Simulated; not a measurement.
# LaPb3, PBE0: a self-consistent calculation at fixed positions

Program: an electronic-structure code (development build), plane waves with its own PAW datasets. The cell matches entry 1538830 of the Crystallography Open Database, at 0.998 times its volume per atom.

## Input

Lengths are in Å, energies in eV and positions fractional. Keys for the starting density, mixing and convergence are left out.

```yaml
crystal:
  lattice:
    - [4.902646, 0.0, 0.0]
    - [0.0, 4.902646, 0.0]
    - [0.0, 0.0, 4.902646]
  atoms:
    - { symbol: La, position: [0.0, 0.0, 0.0] }
    - { symbol: Pb, position: [0.0, 0.5, 0.5] }
    - { symbol: Pb, position: [0.5, 0.0, 0.5] }
    - { symbol: Pb, position: [0.5, 0.5, 0.0] }
kpoints:
  mp_grid: { grid: [2, 2, 2], shift: [0, 0, 0] }
magnetization:
  spin_polarized: false
scf:
  occupations: { method: fermi_dirac }
hamiltonian:
  pseudopotentials: { kind: paw }
  xc: pbe0
basis:
  ecutwfc: 420
```

## Result

The hybrid ran on the mesh above. Its free energy and density were then corrected to a 4×4×4 mesh, by adding the change that a PBE run showed between the two meshes.

- Free energy: -41976.3224 eV per cell, -10494.0806 eV per atom (its zero depends on the PAW datasets)
- Valence electrons: 53
- k-points at the start of the run: 4
- Spin: not polarised

Electrons near each atom are the smooth valence density's integral over a sphere (radii in Å: La 1.40, Pb 1.40). The spheres may overlap, only waves up to 11 Å⁻¹ are summed, and the values aren't ionic charges.

| Atom | Electrons |
|---|---|
| La 1 | 8.14 |
| Pb 2 | 12.05 |
| Pb 3 | 12.05 |
| Pb 4 | 12.05 |

Long-wave Fourier components of the smooth valence density, as its integral over the cell times exp(-iG·r), in electrons:

| h k l | d, Å | Re | Im |
|---|---|---|---|
| 0 0 1 | 4.903 | -3.62 | 0.00 |
| 0 1 0 | 4.903 | -3.62 | 0.00 |
| 1 0 0 | 4.903 | -3.62 | 0.00 |
| 0 1 1 | 3.467 | -3.78 | 0.00 |
| 0 1 -1 | 3.467 | -3.78 | 0.00 |
| 1 0 1 | 3.467 | -3.78 | 0.00 |
| 1 0 -1 | 3.467 | -3.78 | 0.00 |
| 1 1 0 | 3.467 | -3.78 | 0.00 |
| 1 -1 0 | 3.467 | -3.78 | 0.00 |
| 1 1 1 | 2.830 | 24.5 | 0.00 |
| 1 1 -1 | 2.830 | 24.5 | 0.00 |
| 1 -1 1 | 2.830 | 24.5 | 0.00 |
| 1 -1 -1 | 2.830 | 24.5 | 0.00 |
| 0 0 2 | 2.451 | 20.1 | 0.00 |

This state isn't known to be the ground state.
